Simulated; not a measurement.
# SrSn2Ag2Co, PBE: a self-consistent calculation at fixed positions

Program: an electronic-structure code (development build), plane waves with its own PAW datasets. The cell is a crystal's, with a point defect. It was generated, and needn't be a real material.

## Input

Lengths are in Å, energies in eV and positions fractional. Keys for the starting density, mixing and convergence are left out.

```yaml
crystal:
  lattice:
    - [0.097433, 4.663385, -0.068751]
    - [4.775721, 0.097433, -0.06991]
    - [2.524376, 2.466752, -6.1132]
  atoms:
    - { symbol: Sr, position: [0.995183, 0.998474, 0.002677] }
    - { symbol: Sn, position: [0.383959, 0.385014, 0.239519] }
    - { symbol: Sn, position: [0.626534, 0.621523, 0.759464] }
    - { symbol: Ag, position: [0.753201, 0.247548, 0.495107] }
    - { symbol: Ag, position: [0.25322, 0.754844, 0.498005] }
    - { symbol: Co, position: [0.818507, 0.827, 0.425993] }
kpoints:
  mp_grid: { grid: [4, 4, 3], shift: [0.5, 0.0, 0.0] }
magnetization:
  spin_polarized: false
scf:
  occupations: { method: fermi_dirac }
  lower_state_search: "off"
hamiltonian:
  pseudopotentials: { kind: paw }
  xc: pbe
basis:
  ecutwfc: 420
```

## Result

- Free energy: -35896.8098 eV per cell, -5982.8016 eV per atom (its zero depends on the PAW datasets)
- Energy extrapolated to zero smearing: -35896.7267 eV per cell
- Valence electrons: 93
- k-points at the start of the run: 24
- Spin: not polarised

Electrons near each atom are the smooth valence density's integral over a sphere (radii in Å: Sr 1.40, Sn 1.40, Ag 1.40, Co 1.39). The spheres may overlap, only waves up to 11 Å⁻¹ are summed, and the values aren't ionic charges.

| Atom | Electrons |
|---|---|
| Sr 1 | 8.09 |
| Sn 2 | 12.25 |
| Sn 3 | 12.78 |
| Ag 4 | 18.33 |
| Ag 5 | 18.34 |
| Co 6 | 17.70 |

Long-wave Fourier components of the smooth valence density, as its integral over the cell times exp(-iG·r), in electrons:

| h k l | d, Å | Re | Im |
|---|---|---|---|
| 0 0 1 | 6.040 | -38.7 | -7.93 |
| 0 1 1 | 4.481 | -10.0 | -14.6 |
| 0 1 0 | 4.395 | -1.46 | 13.4 |
| 1 0 1 | 4.389 | -8.17 | -14.2 |
| 1 0 0 | 4.306 | -2.58 | 14.0 |
| 1 1 1 | 3.403 | 7.97 | -6.47 |
| 1 -1 0 | 3.268 | 8.97 | 0.93 |
| 0 1 2 | 3.121 | 11.2 | 11.4 |
| 1 0 2 | 3.090 | 8.65 | 11.0 |
| 0 1 -1 | 3.035 | 4.25 | -7.61 |
| 0 0 2 | 3.020 | 21.3 | 11.0 |
| 1 1 2 | 3.018 | 18.2 | 0.22 |
| 1 0 -1 | 3.005 | 4.93 | -8.14 |
| 1 1 0 | 2.915 | 22.5 | 9.29 |

This state isn't known to be the ground state.
